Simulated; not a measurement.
# Ba2Cu3Br2O4, PBE: a self-consistent calculation at fixed positions

Program: an electronic-structure code (development build), plane waves with its own PAW datasets. The cell is strained, with displaced atoms. It was generated, and needn't be a real material.

## Input

Lengths are in Å, energies in eV and positions fractional. Keys for the starting density, mixing and convergence are left out.

```yaml
crystal:
  lattice:
    - [0.063397, 5.662914, -0.146581]
    - [5.47768, 0.063397, -0.066922]
    - [2.858473, 3.055762, -7.419658]
  atoms:
    - { symbol: Ba, position: [0.373894, 0.36459, 0.269413] }
    - { symbol: Ba, position: [0.631551, 0.638687, 0.732786] }
    - { symbol: Cu, position: [0.498418, 0.00521, 0.996244] }
    - { symbol: Cu, position: [0.998714, 0.496154, 0.000278] }
    - { symbol: Cu, position: [0.987244, 0.993308, 0.002349] }
    - { symbol: Br, position: [0.740257, 0.247692, 0.498945] }
    - { symbol: Br, position: [0.238368, 0.748212, 0.509863] }
    - { symbol: O, position: [0.244752, 0.246865, 0.999497] }
    - { symbol: O, position: [0.259371, 0.733984, 0.999115] }
    - { symbol: O, position: [0.751536, 0.737542, 0.004838] }
    - { symbol: O, position: [0.750917, 0.24962, 0.996753] }
kpoints:
  mp_grid: { grid: [4, 4, 3], shift: [0.0, 0.0, 0.5] }
magnetization:
  spin_polarized: false
scf:
  occupations: { method: fermi_dirac }
  lower_state_search: "off"
hamiltonian:
  pseudopotentials: { kind: paw }
  xc: pbe
basis:
  ecutwfc: 420
```

## Result

- Free energy: -39616.3674 eV per cell, -3601.4879 eV per atom (its zero depends on the PAW datasets)
- Energy extrapolated to zero smearing: -39616.2993 eV per cell
- Valence electrons: 115
- k-points at the start of the run: 26
- Spin: not polarised

Electrons near each atom are the smooth valence density's integral over a sphere (radii in Å: Ba 1.40, Cu 1.40, Br 1.40, O 0.95). The spheres may overlap, only waves up to 11 Å⁻¹ are summed, and the values aren't ionic charges.

| Atom | Electrons |
|---|---|
| Ba 1 | 7.38 |
| Ba 2 | 7.39 |
| Cu 3 | 18.87 |
| Cu 4 | 19.08 |
| Cu 5 | 18.89 |
| Br 6 | 6.14 |
| Br 7 | 6.14 |
| O 8 | 5.63 |
| O 9 | 5.62 |
| O 10 | 5.65 |
| O 11 | 5.64 |

Long-wave Fourier components of the smooth valence density, as its integral over the cell times exp(-iG·r), in electrons:

| h k l | d, Å | Re | Im |
|---|---|---|---|
| 0 0 1 | 7.304 | 63.0 | 0.48 |
| 1 0 1 | 5.369 | 8.78 | 0.86 |
| 1 0 0 | 5.185 | 7.85 | 1.49 |
| 0 1 1 | 5.167 | 7.09 | 0.05 |
| 0 1 0 | 5.088 | 7.61 | -0.20 |
| 1 1 1 | 3.978 | -14.4 | 0.24 |
| 1 -1 0 | 3.892 | -14.2 | 0.12 |
| 1 0 2 | 3.788 | 23.5 | -0.31 |
| 0 1 2 | 3.682 | 23.5 | -0.12 |
| 0 0 2 | 3.652 | 65.3 | -0.10 |
| 1 0 -1 | 3.599 | 22.2 | 1.74 |
| 0 1 -1 | 3.597 | 22.2 | -0.45 |
| 1 1 2 | 3.574 | -9.07 | 0.98 |
| 1 -1 1 | 3.462 | -9.38 | 0.03 |

This state isn't known to be the ground state.
